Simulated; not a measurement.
# Ga4N4, a composed functional: a self-consistent calculation at fixed positions

Program: an electronic-structure code (development build), plane waves with its own PAW datasets. The cell is strained, with displaced atoms. It was generated, and needn't be a real material.

## Input

Lengths are in Å, energies in eV and positions fractional. Keys for the starting density, mixing and convergence are left out.

```yaml
crystal:
  lattice:
    - [4.951397, 2.8652, -0.000668]
    - [-1.655124, 2.873268, 0.006276]
    - [3.297606, 0.004504, 5.381127]
  atoms:
    - { symbol: Ga, position: [0.03683, 0.313622, 0.598257] }
    - { symbol: Ga, position: [0.51981, 0.71828, 0.629999] }
    - { symbol: Ga, position: [0.125183, 0.573547, 0.08878] }
    - { symbol: Ga, position: [0.653559, 0.020611, 0.063471] }
    - { symbol: "N", position: [0.362984, 0.995337, 0.941957] }
    - { symbol: "N", position: [0.867963, 0.510547, 0.961278] }
    - { symbol: "N", position: [0.430935, 0.281331, 0.494742] }
    - { symbol: "N", position: [0.929141, 0.769173, 0.508996] }
kpoints:
  mp_grid: { grid: [2, 4, 2], shift: [0, 0, 0] }
magnetization:
  spin_polarized: false
scf:
  occupations: { method: gaussian, width: 0.0431 }
hamiltonian:
  pseudopotentials: { kind: paw }
  xc:
    exchange: pbe
    correlation: pbe
    exx: { coeff: 0.133, omega: 0.209 }
basis:
  ecutwfc: 420
```

## Result

The hybrid ran on the mesh above. Its free energy and density were then corrected to a 4×6×4 mesh, by adding the change that a PBE run showed between the two meshes.

- Free energy: -16669.5400 eV per cell, -2083.6925 eV per atom (its zero depends on the PAW datasets)
- Valence electrons: 72
- k-points at the start of the run: 12
- Spin: not polarised

Electrons near each atom are the smooth valence density's integral over a sphere (radii in Å: Ga 1.40, N 1.02). The spheres may overlap, only waves up to 11 Å⁻¹ are summed, and the values aren't ionic charges.

| Atom | Electrons |
|---|---|
| Ga 1 | 12.77 |
| Ga 2 | 13.38 |
| Ga 3 | 12.24 |
| Ga 4 | 12.30 |
| N 5 | 5.02 |
| N 6 | 5.00 |
| N 7 | 4.99 |
| N 8 | 4.88 |

Long-wave Fourier components of the smooth valence density, as its integral over the cell times exp(-iG·r), in electrons:

| h k l | d, Å | Re | Im |
|---|---|---|---|
| 0 0 1 | 5.385 | 2.45 | 7.20 |
| 1 0 0 | 5.053 | 1.32 | 0.02 |
| 1 0 1 | 5.052 | -0.05 | -0.50 |
| 0 1 0 | 3.172 | -4.84 | 3.87 |
| 0 1 -1 | 3.166 | 6.13 | 5.55 |
| 1 0 -1 | 3.041 | -0.25 | 5.11 |
| 1 0 2 | 3.040 | 2.58 | -0.47 |
| 1 1 0 | 2.871 | -17.9 | 1.85 |
| 1 -1 1 | 2.866 | -26.7 | 2.82 |
| 2 0 1 | 2.860 | -26.3 | 2.63 |
| 0 0 2 | 2.692 | 23.5 | -26.7 |
| 1 1 1 | 2.537 | 13.7 | 13.7 |
| 1 -1 0 | 2.534 | -12.6 | 15.2 |
| 1 1 -1 | 2.530 | -22.3 | 15.2 |

This state isn't known to be the ground state.
